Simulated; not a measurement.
# Sc, PBE: a self-consistent calculation at fixed positions

Program: an electronic-structure code (development build), plane waves with its own PAW datasets. The cell is a known structure type with other elements put in, then strained and with its atoms displaced. It was generated, and needn't be a real material.

## Input

Lengths are in Å, energies in eV and positions fractional. Keys for the starting density, mixing and convergence are left out.

```yaml
crystal:
  lattice:
    - [-0.02065, 2.308864, 2.352104]
    - [2.142656, 0.059951, 2.271503]
    - [2.253918, 2.339525, -0.051311]
  atoms:
    - { symbol: Sc, position: [0.995284, 0.928953, 0.033561] }
kpoints:
  mp_grid: { grid: [7, 7, 7], shift: [0.5, 0.0, 0.0] }
magnetization:
  spin_polarized: false
scf:
  occupations: { method: gaussian, width: 0.0841 }
  lower_state_search: "off"
hamiltonian:
  pseudopotentials: { kind: paw }
  xc: pbe
basis:
  ecutwfc: 420
```

## Result

- Free energy: -2135.7404 eV per cell, -2135.7404 eV per atom (its zero depends on the PAW datasets)
- Energy extrapolated to zero smearing: -2135.7372 eV per cell
- Valence electrons: 11
- k-points at the start of the run: 172
- Spin: not polarised

Electrons near each atom are the smooth valence density's integral over a sphere (radii in Å: Sc 1.40). The spheres may overlap, only waves up to 11 Å⁻¹ are summed, and the values aren't ionic charges.

| Atom | Electrons |
|---|---|
| Sc 1 | 9.54 |

Long-wave Fourier components of the smooth valence density, as its integral over the cell times exp(-iG·r), in electrons:

| h k l | d, Å | Re | Im |
|---|---|---|---|
| 0 0 1 | 2.706 | 5.57 | -1.19 |
| 1 0 0 | 2.655 | 5.61 | 0.17 |
| 1 1 1 | 2.624 | 5.35 | 1.45 |
| 0 1 0 | 2.532 | 4.84 | 2.32 |
| 1 1 0 | 2.334 | 4.41 | 2.27 |
| 1 0 1 | 2.293 | 4.79 | -0.88 |
| 0 1 1 | 2.204 | 4.55 | 1.09 |
| 1 0 -1 | 1.652 | 2.94 | 0.72 |
| 2 1 1 | 1.648 | 2.89 | 0.88 |
| 0 1 -1 | 1.624 | 2.31 | 1.78 |
| 1 1 2 | 1.623 | 2.91 | 0.16 |
| 1 2 1 | 1.558 | 2.00 | 1.73 |
| 1 -1 0 | 1.558 | 2.42 | -1.07 |
| 2 1 0 | 1.421 | 1.83 | 1.01 |

This state isn't known to be the ground state.
